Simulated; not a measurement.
# P8Y4, a composed functional: a self-consistent calculation at fixed positions

Program: an electronic-structure code (development build), plane waves with its own PAW datasets. The cell is a known structure type with other elements put in, then strained and with its atoms displaced. It was generated, and needn't be a real material.

## Input

Lengths are in Å, energies in eV and positions fractional. Keys for the starting density, mixing and convergence are left out.

```yaml
crystal:
  lattice:
    - [6.947953, -0.05611, 0.073646]
    - [-0.056779, 7.138546, -0.072087]
    - [-3.308799, -0.036099, 6.262534]
  atoms:
    - { symbol: P, position: [0.454889, 0.400006, 0.237499] }
    - { symbol: P, position: [0.542959, 0.897919, 0.248233] }
    - { symbol: P, position: [0.527781, 0.598887, 0.744154] }
    - { symbol: P, position: [0.462456, 0.110132, 0.756964] }
    - { symbol: "Y", position: [0.220078, 0.130593, 0.966728] }
    - { symbol: "Y", position: [0.761812, 0.635763, 0.530043] }
    - { symbol: "Y", position: [0.773466, 0.880452, 0.027624] }
    - { symbol: "Y", position: [0.259791, 0.389556, 0.514901] }
    - { symbol: P, position: [0.994475, 0.152177, 0.172094] }
    - { symbol: P, position: [0.9943, 0.680967, 0.333654] }
    - { symbol: P, position: [0.020598, 0.832489, 0.865596] }
    - { symbol: P, position: [0.006612, 0.327777, 0.663571] }
kpoints:
  mp_grid: { grid: [3, 3, 3], shift: [0.0, 0.5, 0.5] }
magnetization:
  spin_polarized: false
scf:
  occupations: { method: fermi_dirac }
  lower_state_search: "off"
hamiltonian:
  pseudopotentials: { kind: paw }
  xc: { exchange: { rpbe: 0.83, b88: 0.17 }, correlation: lyp }
basis:
  ecutwfc: 420
```

## Result

- Free energy: -21498.4398 eV per cell, -1791.5366 eV per atom (its zero depends on the PAW datasets)
- Energy extrapolated to zero smearing: -21498.2654 eV per cell
- Valence electrons: 84
- k-points at the start of the run: 14
- Spin: not polarised

Electrons near each atom are the smooth valence density's integral over a sphere (radii in Å: P 1.39, Y 1.40). The spheres may overlap, only waves up to 11 Å⁻¹ are summed, and the values aren't ionic charges.

| Atom | Electrons |
|---|---|
| P 1 | 4.22 |
| P 2 | 4.22 |
| P 3 | 4.47 |
| P 4 | 4.27 |
| Y 5 | 9.32 |
| Y 6 | 9.14 |
| Y 7 | 9.38 |
| Y 8 | 9.33 |
| P 9 | 4.44 |
| P 10 | 4.40 |
| P 11 | 4.54 |
| P 12 | 4.52 |

Long-wave Fourier components of the smooth valence density, as its integral over the cell times exp(-iG·r), in electrons:

| h k l | d, Å | Re | Im |
|---|---|---|---|
| 0 1 0 | 7.137 | 0.42 | 0.72 |
| 0 0 1 | 6.296 | 0.76 | 2.33 |
| 1 0 0 | 6.176 | 3.58 | -0.65 |
| 1 0 -1 | 5.988 | -0.57 | 0.42 |
| 0 1 -1 | 4.769 | 23.3 | 1.44 |
| 1 -1 0 | 4.725 | 26.1 | 0.77 |
| 0 1 1 | 4.676 | 27.6 | -2.91 |
| 1 1 0 | 4.617 | -20.4 | 2.37 |
| 1 -1 -1 | 4.596 | 0.51 | -1.48 |
| 1 1 -1 | 4.579 | -0.09 | 1.14 |
| 1 0 1 | 3.652 | 4.68 | -0.36 |
| 0 2 0 | 3.568 | -2.02 | -0.10 |
| 1 0 -2 | 3.535 | 1.36 | -0.79 |
| 2 0 -1 | 3.471 | -0.24 | -0.31 |

This state isn't known to be the ground state.
